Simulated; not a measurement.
# Be4Ni4, PBE: a self-consistent calculation at fixed positions

Program: an electronic-structure code (development build), plane waves with its own PAW datasets. The cell is a known structure type with other elements put in, at an estimated volume. It was generated, and needn't be a real material.

## Input

Lengths are in Å, energies in eV and positions fractional. Keys for the starting density, mixing and convergence are left out.

```yaml
crystal:
  lattice:
    - [3.892243, 0.0, 0.0]
    - [0.0, 3.173502, 0.0]
    - [0.0, 0.0, 5.900675]
  atoms:
    - { symbol: Be, position: [0.25, 0.5, 0.18132] }
    - { symbol: Be, position: [0.75, 0.5, 0.81868] }
    - { symbol: Ni, position: [0.25, 0.0, 0.41838] }
    - { symbol: Ni, position: [0.75, 0.0, 0.58162] }
    - { symbol: Be, position: [0.25, 0.0, 0.75927] }
    - { symbol: Be, position: [0.75, 0.0, 0.24073] }
    - { symbol: Ni, position: [0.0, 0.5, 0.5] }
    - { symbol: Ni, position: [0.5, 0.5, 0.5] }
kpoints:
  mp_grid: { grid: [5, 6, 3], shift: [0.0, 0.5, 0.0] }
magnetization:
  spin_polarized: false
scf:
  occupations: { method: gaussian, width: 0.1065 }
  lower_state_search: "off"
hamiltonian:
  pseudopotentials: { kind: paw }
  xc: pbe
basis:
  ecutwfc: 420
```

## Result

- Free energy: -23715.0609 eV per cell, -2964.3826 eV per atom (its zero depends on the PAW datasets)
- Energy extrapolated to zero smearing: -23715.0473 eV per cell
- Valence electrons: 80
- k-points at the start of the run: 18
- Spin: not polarised

Electrons near each atom are the smooth valence density's integral over a sphere (radii in Å: Be 1.31, Ni 1.38). The spheres may overlap, only waves up to 11 Å⁻¹ are summed, and the values aren't ionic charges.

| Atom | Electrons |
|---|---|
| Be 1 | 2.30 |
| Be 2 | 2.30 |
| Ni 3 | 20.90 |
| Ni 4 | 20.90 |
| Be 5 | 2.34 |
| Be 6 | 2.34 |
| Ni 7 | 21.38 |
| Ni 8 | 21.38 |

Long-wave Fourier components of the smooth valence density, as the integral over the cell of the density times exp(-iG·r), in electrons:

| h k l | d, Å | Re | Im |
|---|---|---|---|
| 0 0 1 | 5.901 | -60.8 | 0.00 |
| 1 0 1 | 3.249 | -13.8 | 0.00 |
| 1 0 -1 | 3.249 | 13.8 | 0.00 |
| 0 1 0 | 3.174 | 0.04 | 0.00 |
| 0 0 2 | 2.950 | 39.2 | 0.00 |
| 0 1 1 | 2.795 | 3.08 | 0.00 |
| 0 1 -1 | 2.795 | 3.08 | 0.00 |
| 1 0 2 | 2.351 | 19.9 | 0.00 |
| 1 0 -2 | 2.351 | -19.9 | 0.00 |
| 1 1 1 | 2.270 | -10.7 | 0.00 |
| 1 1 -1 | 2.270 | 10.7 | 0.00 |
| 1 -1 1 | 2.270 | -10.7 | 0.00 |
| 1 -1 -1 | 2.270 | 10.7 | 0.00 |
| 0 1 2 | 2.161 | -10.7 | 0.00 |

This state isn't known to be the ground state. Spin polarisation was switched off, and a magnetic state may lie much lower.
